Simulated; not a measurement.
# Cr3P2O8, r2SCAN: a self-consistent calculation at fixed positions

Program: an electronic-structure code (development build), plane waves with its own PAW datasets. The cell is a known structure type with other elements put in, at an estimated volume. It was generated, and needn't be a real material.

## Input

Lengths are in Å, energies in eV and positions fractional. Keys for the starting density, mixing and convergence are left out.

```yaml
crystal:
  lattice:
    - [4.81667015, 0.0, 0.0]
    - [1.91916257, 4.88389612, 0.0]
    - [0.32153682, 1.87139628, 5.8354331]
  atoms:
    - { symbol: Cr, position: [0.0, 0.0, 0.0] }
    - { symbol: Cr, position: [0.29117, 0.24661, 0.30896] }
    - { symbol: Cr, position: [0.70883, 0.75339, 0.69104] }
    - { symbol: P, position: [0.34286, 0.35759, 0.74501] }
    - { symbol: P, position: [0.65714, 0.64241, 0.25499] }
    - { symbol: O, position: [0.8464, 0.3443, 0.3389] }
    - { symbol: O, position: [0.1536, 0.6557, 0.6611] }
    - { symbol: O, position: [0.3324, 0.6515, 0.1695] }
    - { symbol: O, position: [0.6676, 0.3485, 0.8305] }
    - { symbol: O, position: [0.2303, 0.2274, 0.0049] }
    - { symbol: O, position: [0.7697, 0.7726, 0.9951] }
    - { symbol: O, position: [0.3786, 0.1498, 0.6334] }
    - { symbol: O, position: [0.6214, 0.8502, 0.3666] }
kpoints:
  mp_grid: { grid: [4, 4, 3], shift: [0.0, 0.5, 0.0] }
magnetization:
  spin_polarized: false
scf:
  occupations: { method: fermi_dirac, width: 0.0648 }
  lower_state_search: "off"
hamiltonian:
  pseudopotentials: { kind: paw }
  xc: r2scan
basis:
  ecutwfc: 500
```

## Result

- Free energy: -16210.8094 eV per cell, -1246.9853 eV per atom (its zero depends on the PAW datasets)
- Energy extrapolated to zero smearing: -16210.7088 eV per cell
- Valence electrons: 100
- k-points at the start of the run: 24
- Spin: not polarised

Electrons near each atom are the smooth valence density's integral over a sphere (radii in Å: Cr 1.40, P 1.39, O 0.95). The spheres may overlap, only waves up to 11 Å⁻¹ are summed, and the values aren't ionic charges.

| Atom | Electrons |
|---|---|
| Cr 1 | 13.91 |
| Cr 2 | 13.80 |
| Cr 3 | 13.80 |
| P 4 | 9.96 |
| P 5 | 9.96 |
| O 6 | 6.03 |
| O 7 | 6.03 |
| O 8 | 5.86 |
| O 9 | 5.86 |
| O 10 | 5.92 |
| O 11 | 5.92 |
| O 12 | 6.15 |
| O 13 | 6.15 |

Long-wave Fourier components of the smooth valence density, as its integral over the cell times exp(-iG·r), in electrons:

| h k l | d, Å | Re | Im |
|---|---|---|---|
| 0 0 1 | 5.835 | 6.49 | 0.00 |
| 0 1 0 | 4.651 | 3.86 | 0.00 |
| 1 0 0 | 4.473 | -3.01 | 0.00 |
| 0 1 1 | 4.340 | -1.92 | 0.00 |
| 1 1 0 | 4.053 | -17.9 | 0.00 |
| 1 1 1 | 3.707 | 9.62 | 0.00 |
| 1 0 -1 | 3.669 | 24.0 | 0.00 |
| 1 0 1 | 3.442 | 1.68 | 0.00 |
| 0 1 -1 | 3.193 | 17.5 | 0.00 |
| 1 1 -1 | 3.047 | 22.3 | 0.00 |
| 0 0 2 | 2.918 | -7.92 | 0.00 |
| 0 1 2 | 2.903 | 33.3 | 0.00 |
| 1 -1 0 | 2.757 | 26.0 | 0.00 |
| 1 -1 -1 | 2.738 | 4.80 | 0.00 |

This state isn't known to be the ground state.
